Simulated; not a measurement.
# Tb2Br2O4H4, PBE: a self-consistent calculation at fixed positions

Program: an electronic-structure code (development build), plane waves with its own PAW datasets. The cell is a known structure type with other elements put in, then strained and with its atoms displaced. It was generated, and needn't be a real material.

## Input

Lengths are in Å, energies in eV and positions fractional. Keys for the starting density, mixing and convergence are left out.

```yaml
crystal:
  lattice:
    - [6.029765, -0.128833, 0.290809]
    - [-0.077672, 3.766586, -0.070542]
    - [-1.966845, -0.070475, 6.519262]
  atoms:
    - { symbol: Tb, position: [0.308869, 0.210786, 0.130103] }
    - { symbol: Tb, position: [0.698032, 0.740726, 0.87703] }
    - { symbol: Br, position: [0.241158, 0.767166, 0.43113] }
    - { symbol: Br, position: [0.763115, 0.262897, 0.582091] }
    - { symbol: O, position: [0.120238, 0.767732, 0.911616] }
    - { symbol: O, position: [0.907577, 0.252032, 0.099766] }
    - { symbol: H, position: [0.109618, 0.739659, 0.77413] }
    - { symbol: H, position: [0.881564, 0.254392, 0.229469] }
    - { symbol: O, position: [0.552302, 0.773788, 0.175031] }
    - { symbol: O, position: [0.438028, 0.24494, 0.828453] }
    - { symbol: H, position: [0.702387, 0.748497, 0.295438] }
    - { symbol: H, position: [0.317617, 0.252035, 0.689201] }
kpoints:
  mp_grid: { grid: [3, 5, 3], shift: [0.5, 0.0, 0.5] }
magnetization:
  spin_polarized: false
scf:
  occupations: { method: fermi_dirac }
  lower_state_search: "off"
hamiltonian:
  pseudopotentials: { kind: paw }
  xc: pbe
basis:
  ecutwfc: 420
```

## Result

- Free energy: -27787.4833 eV per cell, -2315.6236 eV per atom (its zero depends on the PAW datasets)
- Energy extrapolated to zero smearing: -27786.6757 eV per cell
- Valence electrons: 80
- k-points at the start of the run: 23
- Spin: not polarised

Electrons near each atom are the smooth valence density's integral over a sphere (radii in Å: Tb 1.40, Br 1.40, O 0.95, H 0.66). The spheres may overlap, only waves up to 11 Å⁻¹ are summed, and the values aren't ionic charges.

| Atom | Electrons |
|---|---|
| Tb 1 | 16.85 |
| Tb 2 | 16.76 |
| Br 3 | 6.16 |
| Br 4 | 6.17 |
| O 5 | 5.88 |
| O 6 | 5.86 |
| H 7 | 1.17 |
| H 8 | 1.15 |
| O 9 | 5.78 |
| O 10 | 5.79 |
| H 11 | 0.81 |
| H 12 | 0.86 |

Long-wave Fourier components of the smooth valence density, as its integral over the cell times exp(-iG·r), in electrons:

| h k l | d, Å | Re | Im |
|---|---|---|---|
| 0 0 1 | 6.604 | 27.4 | -0.50 |
| 1 0 0 | 5.851 | -11.2 | -0.83 |
| 1 0 -1 | 5.029 | 10.6 | -0.29 |
| 1 0 1 | 3.930 | -18.2 | 0.03 |
| 0 1 0 | 3.763 | 3.95 | 0.28 |
| 0 1 -1 | 3.317 | 13.6 | 3.86 |
| 0 0 2 | 3.302 | -0.28 | -0.47 |
| 1 -1 0 | 3.239 | 12.5 | -4.08 |
| 1 0 -2 | 3.232 | 17.6 | 0.18 |
| 0 1 1 | 3.223 | -8.95 | -2.54 |
| 1 1 0 | 3.095 | -15.0 | -4.36 |
| 1 -1 -1 | 3.038 | 10.4 | -3.35 |
| 1 1 -1 | 2.988 | -9.21 | -3.76 |
| 2 0 -1 | 2.954 | -12.5 | 1.41 |

This state isn't known to be the ground state.
